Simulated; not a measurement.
# ReO6Sr2Zn, r2SCAN: a self-consistent calculation at fixed positions

Program: an electronic-structure code (development build), plane waves with its own PAW datasets. The cell is strained, with displaced atoms. It was generated, and needn't be a real material.

## Input

Lengths are in Å, energies in eV and positions fractional. Keys for the starting density, mixing and convergence are left out.

```yaml
crystal:
  lattice:
    - [0.014386, 5.489436, -0.058655]
    - [5.550364, 0.014386, -0.017146]
    - [2.794678, 2.793997, -4.001651]
  atoms:
    - { symbol: Re, position: [0.47704, 0.480012, 0.015566] }
    - { symbol: O, position: [0.272888, 0.266902, 0.468656] }
    - { symbol: O, position: [0.744749, 0.725956, 0.536379] }
    - { symbol: O, position: [0.199775, 0.26529, 0.014174] }
    - { symbol: O, position: [0.299719, 0.770996, 0.999959] }
    - { symbol: O, position: [0.795294, 0.730573, 0.972703] }
    - { symbol: O, position: [0.704505, 0.227199, 0.996232] }
    - { symbol: Sr, position: [0.726372, 0.234139, 0.499891] }
    - { symbol: Sr, position: [0.255002, 0.759161, 0.489815] }
    - { symbol: Zn, position: [0.027848, 0.973323, 0.015468] }
kpoints:
  mp_grid: { grid: [4, 4, 5], shift: [0.0, 0.5, 0.0] }
magnetization:
  spin_polarized: false
scf:
  occupations: { method: fermi_dirac }
  lower_state_search: "off"
hamiltonian:
  pseudopotentials: { kind: paw }
  xc: r2scan
basis:
  ecutwfc: 500
```

## Result

- Free energy: -24735.6430 eV per cell, -2473.5643 eV per atom (its zero depends on the PAW datasets)
- Energy extrapolated to zero smearing: -24735.5525 eV per cell
- Valence electrons: 83
- k-points at the start of the run: 40
- Spin: not polarised

Electrons near each atom are the smooth valence density's integral over a sphere (radii in Å: Re 1.40, O 0.95, Sr 1.40, Zn 1.40). The spheres may overlap, only waves up to 11 Å⁻¹ are summed, and the values aren't ionic charges.

| Atom | Electrons |
|---|---|
| Re 1 | 14.92 |
| O 2 | 5.84 |
| O 3 | 5.80 |
| O 4 | 5.80 |
| O 5 | 5.88 |
| O 6 | 5.73 |
| O 7 | 5.77 |
| Sr 8 | 8.07 |
| Sr 9 | 8.06 |
| Zn 10 | 12.11 |

Long-wave Fourier components of the smooth valence density, as its integral over the cell times exp(-iG·r), in electrons:

| h k l | d, Å | Re | Im |
|---|---|---|---|
| 0 1 1 | 4.559 | -3.54 | 0.24 |
| 1 0 1 | 4.558 | -3.39 | -2.85 |
| 0 1 0 | 4.533 | -1.06 | 0.36 |
| 1 0 0 | 4.468 | -3.09 | -3.06 |
| 0 0 1 | 3.963 | 17.9 | -1.59 |
| 1 1 1 | 3.913 | 16.5 | -1.79 |
| 1 -1 0 | 3.893 | 16.4 | -4.05 |
| 1 1 2 | 2.812 | 14.5 | -0.13 |
| 1 -1 1 | 2.792 | 14.6 | -2.26 |
| 0 2 1 | 2.775 | 15.7 | 3.19 |
| 1 -1 -1 | 2.762 | 13.8 | -0.57 |
| 1 1 0 | 2.758 | 14.2 | 2.55 |
| 2 0 1 | 2.744 | 16.3 | -2.38 |
| 1 0 2 | 2.401 | 1.02 | -2.60 |

This state isn't known to be the ground state.
